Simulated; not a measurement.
# BiHgAu3O6, r2SCAN with spin-orbit coupling: a self-consistent calculation at fixed positions

Program: an electronic-structure code (development build), plane waves with its own PAW datasets. The cell is a known structure type with other elements put in, at an estimated volume. It was generated, and needn't be a real material.

## Input

Lengths are in Å, energies in eV and positions fractional. Keys for the starting density, mixing and convergence are left out.

```yaml
crystal:
  lattice:
    - [5.965461, 0.0, 0.0]
    - [0.0, 5.965461, 0.0]
    - [0.0, 0.0, 5.965461]
  atoms:
    - { symbol: Bi, position: [0.0, 0.0, 0.0] }
    - { symbol: Hg, position: [0.5, 0.5, 0.5] }
    - { symbol: Au, position: [0.0, 0.5, 0.5] }
    - { symbol: Au, position: [0.5, 0.0, 0.5] }
    - { symbol: Au, position: [0.5, 0.5, 0.0] }
    - { symbol: O, position: [0.0, 0.24, 0.5] }
    - { symbol: O, position: [0.0, 0.76, 0.5] }
    - { symbol: O, position: [0.5, 0.0, 0.24] }
    - { symbol: O, position: [0.5, 0.0, 0.76] }
    - { symbol: O, position: [0.24, 0.5, 0.0] }
    - { symbol: O, position: [0.76, 0.5, 0.0] }
kpoints:
  mp_grid: { grid: [3, 3, 3], shift: [0.0, 0.0, 0.0] }
magnetization:
  noncollinear: true
  spin_orbit: true
scf:
  occupations: { method: fermi_dirac }
hamiltonian:
  pseudopotentials: { kind: paw_fr }
  xc: r2scan
basis:
  ecutwfc: 500
```

## Result

- Free energy: -68973.1266 eV per cell, -6270.2842 eV per atom (its zero depends on the PAW datasets)
- Energy extrapolated to zero smearing: -68972.9310 eV per cell
- Valence electrons: 128
- k-points at the start of the run: 4
- Spin: spinor wavefunctions, with every site's spin moment under 0.01 μB

Electrons near each atom are the smooth valence density's integral over a sphere (radii in Å: Bi 1.40, Hg 1.40, Au 1.40, O 0.95). The spheres may overlap, only waves up to 11 Å⁻¹ are summed, and the values aren't ionic charges.

| Atom | Electrons |
|---|---|
| Bi 1 | 12.58 |
| Hg 2 | 18.59 |
| Au 3 | 20.33 |
| Au 4 | 20.33 |
| Au 5 | 20.33 |
| O 6 | 6.06 |
| O 7 | 6.06 |
| O 8 | 6.06 |
| O 9 | 6.06 |
| O 10 | 6.06 |
| O 11 | 6.06 |

Long-wave Fourier components of the smooth valence density, as its integral over the cell times exp(-iG·r), in electrons:

| h k l | d, Å | Re | Im |
|---|---|---|---|
| 0 0 1 | 5.965 | -20.9 | 0.00 |
| 0 1 0 | 5.965 | -20.9 | 0.00 |
| 1 0 0 | 5.965 | -20.9 | 0.00 |
| 0 1 1 | 4.218 | 1.10 | 0.00 |
| 0 1 -1 | 4.218 | 1.10 | 0.00 |
| 1 0 1 | 4.218 | 1.10 | 0.00 |
| 1 0 -1 | 4.218 | 1.10 | 0.00 |
| 1 1 0 | 4.218 | 1.10 | 0.00 |
| 1 -1 0 | 4.218 | 1.10 | 0.00 |
| 1 1 1 | 3.444 | 31.4 | 0.00 |
| 1 1 -1 | 3.444 | 31.4 | 0.00 |
| 1 -1 1 | 3.444 | 31.4 | 0.00 |
| 1 -1 -1 | 3.444 | 31.4 | 0.00 |
| 0 0 2 | 2.983 | 63.7 | 0.00 |

A later search on this cell and these settings reached a lower state, so the state above isn't the ground state.
